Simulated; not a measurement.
# Pd2Zr, r2SCAN with spin-orbit coupling: a self-consistent calculation at fixed positions

Program: an electronic-structure code (development build), plane waves with its own PAW datasets. The cell is a known structure type with other elements put in, at an estimated volume. It was generated, and needn't be a real material.

## Input

Lengths are in Å, energies in eV and positions fractional. Keys for the starting density, mixing and convergence are left out.

```yaml
crystal:
  lattice:
    - [-2.047709, 2.047709, 2.614857]
    - [2.047709, -2.047709, 2.614857]
    - [2.047709, 2.047709, -2.614857]
  atoms:
    - { symbol: Pd, position: [0.75, 0.25, 0.5] }
    - { symbol: Pd, position: [0.25, 0.75, 0.5] }
    - { symbol: Zr, position: [0.0, 0.0, 0.0] }
kpoints:
  mp_grid: { grid: [6, 6, 6], shift: [0.5, 0.5, 0.5] }
magnetization:
  noncollinear: true
  spin_orbit: true
scf:
  occupations: { method: gaussian, width: 0.2168 }
hamiltonian:
  pseudopotentials: { kind: paw_fr }
  xc: r2scan
basis:
  ecutwfc: 500
```

## Result

- Free energy: -18144.8693 eV per cell, -6048.2898 eV per atom (its zero depends on the PAW datasets)
- Energy extrapolated to zero smearing: -18144.8547 eV per cell
- Valence electrons: 48
- k-points at the start of the run: 216 (the crystal's symmetry wasn't imposed)
- Spin: spinor wavefunctions, with every site's spin moment under 0.01 μB

Electrons near each atom are the smooth valence density's integral over a sphere (radii in Å: Pd 1.40, Zr 1.40). The spheres may overlap, only waves up to 11 Å⁻¹ are summed, and the values aren't ionic charges.

| Atom | Electrons |
|---|---|
| Pd 1 | 18.06 |
| Pd 2 | 18.06 |
| Zr 3 | 11.11 |

Long-wave Fourier components of the smooth valence density, as its integral over the cell times exp(-iG·r), in electrons:

| h k l | d, Å | Re | Im |
|---|---|---|---|
| 0 1 0 | 3.224 | 6.42 | 0.00 |
| 0 1 -1 | 3.224 | 6.42 | 0.00 |
| 1 0 0 | 3.224 | 6.42 | 0.00 |
| 1 0 -1 | 3.224 | 6.42 | 0.00 |
| 0 0 1 | 2.896 | -16.9 | 0.00 |
| 1 -1 0 | 2.896 | -16.9 | 0.00 |
| 1 1 -1 | 2.615 | -15.6 | 0.00 |
| 1 -1 1 | 2.048 | 18.6 | 0.00 |
| 1 -1 -1 | 2.048 | 18.6 | 0.00 |
| 0 2 -1 | 1.941 | 17.1 | 0.00 |
| 1 1 0 | 1.941 | 17.1 | 0.00 |
| 1 1 -2 | 1.941 | 17.1 | 0.00 |
| 2 0 -1 | 1.941 | 17.1 | 0.00 |
| 0 1 1 | 1.729 | 2.15 | 0.00 |

This state isn't known to be the ground state.
